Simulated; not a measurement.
# Fe4As4, a composed functional: a self-consistent calculation at fixed positions

Program: an electronic-structure code (development build), plane waves with its own PAW datasets. The cell is a known structure type with other elements put in, then strained and with its atoms displaced. It was generated, and needn't be a real material.

## Input

Lengths are in Å, energies in eV and positions fractional. Keys for the starting density, mixing and convergence are left out.

```yaml
crystal:
  lattice:
    - [5.951136, -0.01563, -0.022263]
    - [-0.013995, 5.334507, -0.00079]
    - [-0.011887, -0.000471, 3.132447]
  atoms:
    - { symbol: Fe, position: [0.201047, 0.988232, 0.223129] }
    - { symbol: Fe, position: [0.783994, 0.984589, 0.72241] }
    - { symbol: Fe, position: [0.707774, 0.514162, 0.739304] }
    - { symbol: Fe, position: [0.324791, 0.503447, 0.239558] }
    - { symbol: As, position: [0.576021, 0.198946, 0.231899] }
    - { symbol: As, position: [0.446675, 0.816813, 0.763207] }
    - { symbol: As, position: [0.062553, 0.308642, 0.765345] }
    - { symbol: As, position: [0.914997, 0.692782, 0.260018] }
kpoints:
  mp_grid: { grid: [2, 3, 4], shift: [0, 0, 0] }
magnetization:
  spin_polarized: false
scf:
  occupations: { method: fermi_dirac }
hamiltonian:
  pseudopotentials: { kind: paw }
  xc: { exchange: pbe, correlation: pbe, exx: { coeff: 0.42 } }
basis:
  ecutwfc: 420
```

## Result

The hybrid ran on the mesh above. Its free energy and density were then corrected to a 3×4×6 mesh, by adding the change that a PBE run showed between the two meshes.

- Free energy: -37340.0816 eV per cell, -4667.5102 eV per atom (its zero depends on the PAW datasets)
- Valence electrons: 124
- k-points at the start of the run: 14
- Spin: not polarised

Electrons near each atom are the smooth valence density's integral over a sphere (radii in Å: Fe 1.40, As 1.40). The spheres may overlap, only waves up to 11 Å⁻¹ are summed, and the values aren't ionic charges.

| Atom | Electrons |
|---|---|
| Fe 1 | 16.32 |
| Fe 2 | 16.70 |
| Fe 3 | 16.77 |
| Fe 4 | 16.31 |
| As 5 | 14.72 |
| As 6 | 14.84 |
| As 7 | 14.43 |
| As 8 | 14.82 |

Long-wave Fourier components of the smooth valence density, as its integral over the cell times exp(-iG·r), in electrons:

| h k l | d, Å | Re | Im |
|---|---|---|---|
| 1 0 0 | 5.951 | -3.58 | 4.91 |
| 0 1 0 | 5.335 | 0.09 | 3.63 |
| 1 -1 0 | 3.983 | 3.24 | -0.26 |
| 1 1 0 | 3.962 | -1.45 | -1.70 |
| 0 0 1 | 3.132 | 2.31 | -0.02 |
| 2 0 0 | 2.975 | -11.2 | 1.31 |
| 1 0 -1 | 2.780 | 24.1 | -6.56 |
| 1 0 1 | 2.763 | -26.7 | -4.33 |
| 0 1 -1 | 2.701 | 1.40 | -2.59 |
| 0 1 1 | 2.701 | -0.43 | -0.97 |
| 0 2 0 | 2.667 | 15.0 | 2.67 |
| 2 -1 0 | 2.604 | 23.0 | -2.59 |
| 2 1 0 | 2.593 | -27.2 | -8.34 |
| 1 -1 -1 | 2.468 | 28.8 | 0.34 |

This state isn't known to be the ground state.
